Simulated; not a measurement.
# Gd2O2Br2, a composed functional: a self-consistent calculation at fixed positions

Program: an electronic-structure code (development build), plane waves with its own PAW datasets. The cell is a known structure type with other elements put in, at an estimated volume. It was generated, and needn't be a real material.

## Input

Lengths are in Å, energies in eV and positions fractional. Keys for the starting density, mixing and convergence are left out.

```yaml
crystal:
  lattice:
    - [3.814219, 0.0, 0.0]
    - [0.0, 3.814219, 0.0]
    - [0.0, 0.0, 7.790766]
  atoms:
    - { symbol: Gd, position: [0.0, 0.5, 0.145], spin: 7.0 }
    - { symbol: Gd, position: [0.5, 0.0, 0.855], spin: -7.0 }
    - { symbol: O, position: [0.0, 0.0, 0.0] }
    - { symbol: O, position: [0.5, 0.5, 0.0] }
    - { symbol: Br, position: [0.0, 0.5, 0.66] }
    - { symbol: Br, position: [0.5, 0.0, 0.34] }
kpoints:
  mp_grid: { grid: [3, 3, 1], shift: [0, 0, 0] }
magnetization:
  spin_polarized: true
scf:
  occupations: { method: fermi_dirac }
hamiltonian:
  pseudopotentials: { kind: paw }
  xc:
    exchange: pbe
    correlation: pbe
    exx: { coeff: 0.148, omega: 0.21 }
basis:
  ecutwfc: 420
```

## Result

The hybrid ran on the mesh above. Its free energy and density were then corrected to a 5×5×3 mesh, by adding the change that a PBE run showed between the two meshes.

- Free energy: -25383.1832 eV per cell, -4230.5305 eV per atom (its zero depends on the PAW datasets)
- Valence electrons: 62
- k-points at the start of the run: 3
- Spin: collinear
- Total spin moment of the cell: about 0.0 μB

Electrons near each atom are the smooth valence density's integral over a sphere (radii in Å: Gd 1.40, O 0.95, Br 1.40). The spheres may overlap, only waves up to 11 Å⁻¹ are summed, and the values aren't ionic charges. The spin moments are the program's own, from other spheres that don't overlap.

| Atom | Electrons | Spin moment, μB |
|---|---|---|
| Gd 1 | 15.90 | 6.81 |
| Gd 2 | 15.90 | -6.81 |
| O 3 | 5.83 | 0.00 |
| O 4 | 5.83 | 0.00 |
| Br 5 | 6.17 | 0.01 |
| Br 6 | 6.17 | -0.01 |

Long-wave Fourier components of the smooth valence density, as its integral over the cell times exp(-iG·r), in electrons:

| h k l | d, Å | Re | Im |
|---|---|---|---|
| 0 0 1 | 7.791 | 24.9 | 0.00 |
| 0 0 2 | 3.895 | 0.65 | 0.00 |
| 0 1 1 | 3.426 | 0.00 | 12.1 |
| 0 1 -1 | 3.426 | 0.00 | -12.1 |
| 1 0 1 | 3.426 | 0.00 | -12.1 |
| 1 0 -1 | 3.426 | 0.00 | 12.1 |
| 0 1 2 | 2.725 | 0.00 | 22.9 |
| 0 1 -2 | 2.725 | 0.00 | -22.9 |
| 1 0 2 | 2.725 | 0.00 | -22.9 |
| 1 0 -2 | 2.725 | 0.00 | 22.9 |
| 1 1 0 | 2.697 | -14.9 | 0.00 |
| 1 -1 0 | 2.697 | -14.9 | 0.00 |
| 0 0 3 | 2.597 | -4.52 | 0.00 |
| 1 1 1 | 2.549 | -0.72 | 0.00 |

This state isn't known to be the ground state.
